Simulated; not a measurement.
# Sc2Al2O2C2Rh2Fe2, PBE: a self-consistent calculation at fixed positions

Program: an electronic-structure code (development build), plane waves with its own PAW datasets. The cell is a stack of two films. It was generated, and needn't be a real material.

## Input

Lengths are in Å, energies in eV and positions fractional. Keys for the starting density, mixing and convergence are left out.

```yaml
crystal:
  lattice:
    - [3.122304, 0.003963, 0.071235]
    - [0.817577, 2.970791, -0.004482]
    - [0.382012, -0.1329, 16.351762]
  atoms:
    - { symbol: Sc, position: [0.390864, 0.316391, 0.187495] }
    - { symbol: Sc, position: [0.729284, 0.644284, 0.491133] }
    - { symbol: Al, position: [0.070506, 0.974997, 0.321405] }
    - { symbol: Al, position: [0.738758, 0.646259, 0.056033] }
    - { symbol: O, position: [0.399693, 0.327211, 0.553157] }
    - { symbol: O, position: [0.067703, 0.976106, 0.429012] }
    - { symbol: C, position: [0.07573, 0.98543, 0.100933] }
    - { symbol: C, position: [0.730059, 0.660825, 0.276319] }
    - { symbol: Rh, position: [0.981489, 0.060252, 0.763407] }
    - { symbol: Rh, position: [0.980694, 0.044764, 0.939655] }
    - { symbol: Fe, position: [0.485344, 0.548118, 0.675115] }
    - { symbol: Fe, position: [0.4885, 0.531681, 0.852503] }
kpoints:
  mp_grid: { grid: [6, 6, 2], shift: [0.5, 0.0, 0.5] }
magnetization:
  spin_polarized: false
scf:
  occupations: { method: cold, width: 0.0263 }
  lower_state_search: "off"
hamiltonian:
  pseudopotentials: { kind: paw }
  xc: pbe
basis:
  ecutwfc: 420
```

## Result

- Free energy: -28750.7153 eV per cell, -2395.8929 eV per atom (its zero depends on the PAW datasets)
- Energy extrapolated to zero smearing: -28750.7151 eV per cell
- Valence electrons: 114
- k-points at the start of the run: 36
- Spin: not polarised

Electrons near each atom are the smooth valence density's integral over a sphere (radii in Å: Sc 1.40, Al 1.40, O 0.95, C 1.06, Rh 1.40, Fe 1.40). The spheres may overlap, only waves up to 11 Å⁻¹ are summed, and the values aren't ionic charges.

| Atom | Electrons |
|---|---|
| Sc 1 | 9.98 |
| Sc 2 | 10.28 |
| Al 3 | 3.43 |
| Al 4 | 2.91 |
| O 5 | 5.71 |
| O 6 | 5.85 |
| C 7 | 3.91 |
| C 8 | 3.93 |
| Rh 9 | 16.40 |
| Rh 10 | 16.33 |
| Fe 11 | 15.55 |
| Fe 12 | 16.02 |

Long-wave Fourier components of the smooth valence density, as its integral over the cell times exp(-iG·r), in electrons:

| h k l | d, Å | Re | Im |
|---|---|---|---|
| 0 0 1 | 16.337 | 5.64 | 28.6 |
| 0 0 2 | 8.169 | -8.44 | 8.78 |
| 0 0 3 | 5.446 | -15.0 | 1.81 |
| 0 0 4 | 4.084 | 5.61 | 17.8 |
| 0 0 5 | 3.268 | -10.8 | 0.68 |
| 1 0 0 | 3.007 | -4.40 | 0.10 |
| 1 0 1 | 2.983 | 7.64 | -7.59 |
| 0 1 0 | 2.970 | -4.65 | -2.50 |
| 1 0 -1 | 2.932 | 10.7 | 1.59 |
| 0 1 -1 | 2.930 | 11.7 | -1.48 |
| 0 1 1 | 2.913 | 10.0 | -12.5 |
| 1 0 2 | 2.867 | 3.80 | 17.7 |
| 0 1 -2 | 2.805 | 12.2 | -6.62 |
| 1 0 -2 | 2.778 | 15.8 | -9.52 |

This state isn't known to be the ground state.
